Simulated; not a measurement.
# H2Ge2SSrGa2, r2SCAN +U: a self-consistent calculation at fixed positions

Program: an electronic-structure code (development build), plane waves with its own PAW datasets. The cell is a crystal's, with a point defect. It was generated, and needn't be a real material.

## Input

Lengths are in Å, energies in eV and positions fractional. Keys for the starting density, mixing and convergence are left out.

```yaml
crystal:
  lattice:
    - [2.110573, 3.655973, -4.971071]
    - [-2.102741, 3.653299, 0.001354]
    - [2.108953, 3.658733, 4.972409]
  atoms:
    - { symbol: H, position: [0.372259, 0.667927, 0.277409] }
    - { symbol: H, position: [0.90621, 0.653498, 0.796997] }
    - { symbol: Ge, position: [0.44719, 0.348328, 0.869562] }
    - { symbol: Ge, position: [0.956461, 0.312897, 0.384018] }
    - { symbol: S, position: [0.998439, 0.00023, 0.998638] }
    - { symbol: Sr, position: [0.511215, 0.001539, 0.517137] }
    - { symbol: Ga, position: [0.066796, 0.641514, 0.620977] }
    - { symbol: Ga, position: [0.545613, 0.675411, 0.108728] }
kpoints:
  mp_grid: { grid: [3, 5, 3], shift: [0.0, 0.5, 0.0] }
magnetization:
  spin_polarized: false
scf:
  occupations: { method: fermi_dirac }
  lower_state_search: "off"
hamiltonian:
  pseudopotentials: { kind: paw }
  xc: r2scan
  hubbard:
    projectors: all-electron-ortho-atomic
    sites: [{ species: Ga, l: d, u_eff: 7.19 }]
basis:
  ecutwfc: 500
```

## Result

- Free energy: -20678.2905 eV per cell, -2584.7863 eV per atom (its zero depends on the PAW datasets)
- Energy extrapolated to zero smearing: -20678.2344 eV per cell
- Valence electrons: 72
- k-points at the start of the run: 23
- Spin: not polarised

Electrons near each atom are the smooth valence density's integral over a sphere (radii in Å: H 0.66, Ge 1.40, S 1.32, Sr 1.40, Ga 1.40). The spheres may overlap, only waves up to 11 Å⁻¹ are summed, and the values aren't ionic charges.

| Atom | Electrons |
|---|---|
| H 1 | 0.67 |
| H 2 | 0.62 |
| Ge 3 | 13.01 |
| Ge 4 | 12.84 |
| S 5 | 4.92 |
| Sr 6 | 8.01 |
| Ga 7 | 12.24 |
| Ga 8 | 12.18 |

Eigenvalues of the Hubbard occupation matrices (for one spin):

- Ga 7 3d: 1.00 1.00 1.00 1.00 1.00
- Ga 8 3d: 1.00 1.00 1.00 1.00 1.00

Long-wave Fourier components of the smooth valence density, as its integral over the cell times exp(-iG·r), in electrons:

| h k l | d, Å | Re | Im |
|---|---|---|---|
| 1 0 0 | 5.888 | -3.00 | -1.70 |
| 0 0 1 | 5.888 | -2.82 | 2.32 |
| 1 0 -1 | 4.972 | -29.1 | 2.12 |
| 0 1 1 | 3.882 | -2.17 | 0.13 |
| 1 1 0 | 3.880 | -1.17 | 0.11 |
| 1 1 1 | 3.655 | -13.0 | -1.92 |
| 1 0 1 | 3.653 | -11.3 | -0.81 |
| 0 1 0 | 3.647 | -12.9 | -0.61 |
| 2 0 -1 | 3.018 | -1.90 | 1.90 |
| 1 0 -2 | 3.018 | -0.89 | -0.24 |
| 0 1 2 | 2.946 | 37.2 | -0.38 |
| 2 1 0 | 2.944 | 9.84 | -2.29 |
| 2 0 0 | 2.944 | 36.5 | 0.08 |
| 0 0 2 | 2.944 | 8.39 | 0.93 |

This state isn't known to be the ground state.
